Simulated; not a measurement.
# Na2I2O6, r2SCAN: a self-consistent calculation at fixed positions

Program: an electronic-structure code (development build), plane waves with its own PAW datasets. The cell is strained, with displaced atoms. It was generated, and needn't be a real material.

## Input

Lengths are in Å, energies in eV and positions fractional. Keys for the starting density, mixing and convergence are left out.

```yaml
crystal:
  lattice:
    - [4.761472, 0.129379, 0.062814]
    - [-1.543327, 5.516884, 0.045079]
    - [0.09357, 0.047848, 7.72543]
  atoms:
    - { symbol: Na, position: [0.911233, 0.017155, 0.795399] }
    - { symbol: Na, position: [0.938656, 0.023979, 0.305564] }
    - { symbol: I, position: [0.590953, 0.336894, 0.048679] }
    - { symbol: I, position: [0.652606, 0.394154, 0.564142] }
    - { symbol: O, position: [0.977507, 0.281575, 0.057044] }
    - { symbol: O, position: [0.953879, 0.281614, 0.547416] }
    - { symbol: O, position: [0.77665, 0.630709, 0.394916] }
    - { symbol: O, position: [0.408711, 0.107319, 0.859275] }
    - { symbol: O, position: [0.448251, 0.109299, 0.215084] }
    - { symbol: O, position: [0.730982, 0.591846, 0.733456] }
kpoints:
  mp_grid: { grid: [4, 3, 3], shift: [0.0, 0.5, 0.5] }
magnetization:
  spin_polarized: false
scf:
  occupations: { method: fermi_dirac }
  lower_state_search: "off"
hamiltonian:
  pseudopotentials: { kind: paw }
  xc: r2scan
basis:
  ecutwfc: 500
```

## Result

- Free energy: -21436.6056 eV per cell, -2143.6606 eV per atom (its zero depends on the PAW datasets)
- Energy extrapolated to zero smearing: -21436.6056 eV per cell
- Valence electrons: 88
- k-points at the start of the run: 19
- Spin: not polarised

Electrons near each atom are the smooth valence density's integral over a sphere (radii in Å: Na 1.40, I 1.40, O 0.95). The spheres may overlap, only waves up to 11 Å⁻¹ are summed, and the values aren't ionic charges.

| Atom | Electrons |
|---|---|
| Na 1 | 8.27 |
| Na 2 | 8.31 |
| I 3 | 15.39 |
| I 4 | 16.48 |
| O 5 | 5.61 |
| O 6 | 5.87 |
| O 7 | 5.71 |
| O 8 | 5.55 |
| O 9 | 5.71 |
| O 10 | 5.84 |

Long-wave Fourier components of the smooth valence density, as its integral over the cell times exp(-iG·r), in electrons:

| h k l | d, Å | Re | Im |
|---|---|---|---|
| 0 0 1 | 7.723 | -0.39 | 2.24 |
| 0 1 0 | 5.556 | -4.43 | -33.3 |
| 1 0 0 | 4.619 | -3.52 | 32.7 |
| 0 1 1 | 4.548 | 7.53 | -13.9 |
| 0 1 -1 | 4.474 | 11.4 | -4.47 |
| 1 -1 0 | 4.072 | 9.10 | -23.7 |
| 1 0 1 | 4.015 | -12.9 | -10.4 |
| 1 0 -1 | 3.914 | -3.62 | -9.97 |
| 0 0 2 | 3.861 | 4.64 | -5.91 |
| 1 -1 1 | 3.621 | -2.49 | 1.52 |
| 1 -1 -1 | 3.583 | -5.43 | -2.65 |
| 0 1 2 | 3.197 | -38.7 | 1.89 |
| 1 1 0 | 3.191 | 17.1 | -7.90 |
| 0 1 -2 | 3.145 | -7.79 | -33.3 |

This state isn't known to be the ground state.
